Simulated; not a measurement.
# H4S2Si2Se2Zr2, PBE: a self-consistent calculation at fixed positions

Program: an electronic-structure code (development build), plane waves with its own PAW datasets. The cell is a stack of two films. It was generated, and needn't be a real material.

## Input

Lengths are in Å, energies in eV and positions fractional. Keys for the starting density, mixing and convergence are left out.

```yaml
crystal:
  lattice:
    - [3.936752, -0.008633, 0.028291]
    - [1.029464, 3.599732, 0.013241]
    - [0.116699, 0.025679, 16.15055]
  atoms:
    - { symbol: H, position: [0.664328, 0.53585, 0.169644] }
    - { symbol: H, position: [0.003223, 0.871825, 0.377083] }
    - { symbol: H, position: [0.025467, 0.856885, 0.047568] }
    - { symbol: H, position: [0.312653, 0.179999, 0.267791] }
    - { symbol: S, position: [0.316482, 0.19313, 0.111341] }
    - { symbol: S, position: [0.63999, 0.501905, 0.331275] }
    - { symbol: Si, position: [0.054684, 0.07583, 0.524487] }
    - { symbol: Si, position: [0.565268, 0.548456, 0.521954] }
    - { symbol: Se, position: [0.571729, 0.058969, 0.836558] }
    - { symbol: Se, position: [0.022277, 0.589616, 0.714732] }
    - { symbol: Zr, position: [0.552764, 0.096586, 0.649234] }
    - { symbol: Zr, position: [0.041573, 0.562243, 0.891363] }
kpoints:
  mp_grid: { grid: [5, 5, 2], shift: [0.5, 0.5, 0.5] }
magnetization:
  spin_polarized: false
scf:
  occupations: { method: fermi_dirac }
  lower_state_search: "off"
hamiltonian:
  pseudopotentials: { kind: paw }
  xc: pbe
basis:
  ecutwfc: 420
```

## Result

- Free energy: -22437.7090 eV per cell, -1869.8091 eV per atom (its zero depends on the PAW datasets)
- Energy extrapolated to zero smearing: -22437.5868 eV per cell
- Valence electrons: 80
- k-points at the start of the run: 25
- Spin: not polarised

Electrons near each atom are the smooth valence density's integral over a sphere (radii in Å: H 0.66, S 1.32, Si 1.40, Se 1.40, Zr 1.40). The spheres may overlap, only waves up to 11 Å⁻¹ are summed, and the values aren't ionic charges.

| Atom | Electrons |
|---|---|
| H 1 | 0.39 |
| H 2 | 0.41 |
| H 3 | 0.46 |
| H 4 | 0.39 |
| S 5 | 4.80 |
| S 6 | 4.81 |
| Si 7 | 3.35 |
| Si 8 | 3.37 |
| Se 9 | 15.29 |
| Se 10 | 15.25 |
| Zr 11 | 10.17 |
| Zr 12 | 10.01 |

Long-wave Fourier components of the smooth valence density, as its integral over the cell times exp(-iG·r), in electrons:

| h k l | d, Å | Re | Im |
|---|---|---|---|
| 0 0 1 | 16.149 | 1.46 | 34.9 |
| 0 0 2 | 8.075 | -17.7 | 4.18 |
| 0 0 3 | 5.383 | -2.81 | -0.99 |
| 0 0 4 | 4.037 | -15.0 | -0.46 |
| 1 0 0 | 3.787 | -1.54 | 3.64 |
| 1 0 1 | 3.698 | -2.43 | 0.72 |
| 1 0 -1 | 3.676 | 4.54 | -7.15 |
| 0 1 0 | 3.602 | -1.26 | -2.05 |
| 0 1 1 | 3.518 | -0.72 | 1.17 |
| 0 1 -1 | 3.513 | 4.83 | -3.13 |
| 1 0 2 | 3.446 | -6.37 | -5.26 |
| 1 0 -2 | 3.412 | 4.96 | -1.41 |
| 0 1 2 | 3.293 | 0.78 | -1.84 |
| 0 1 -2 | 3.285 | 5.50 | -1.92 |

This state isn't known to be the ground state.
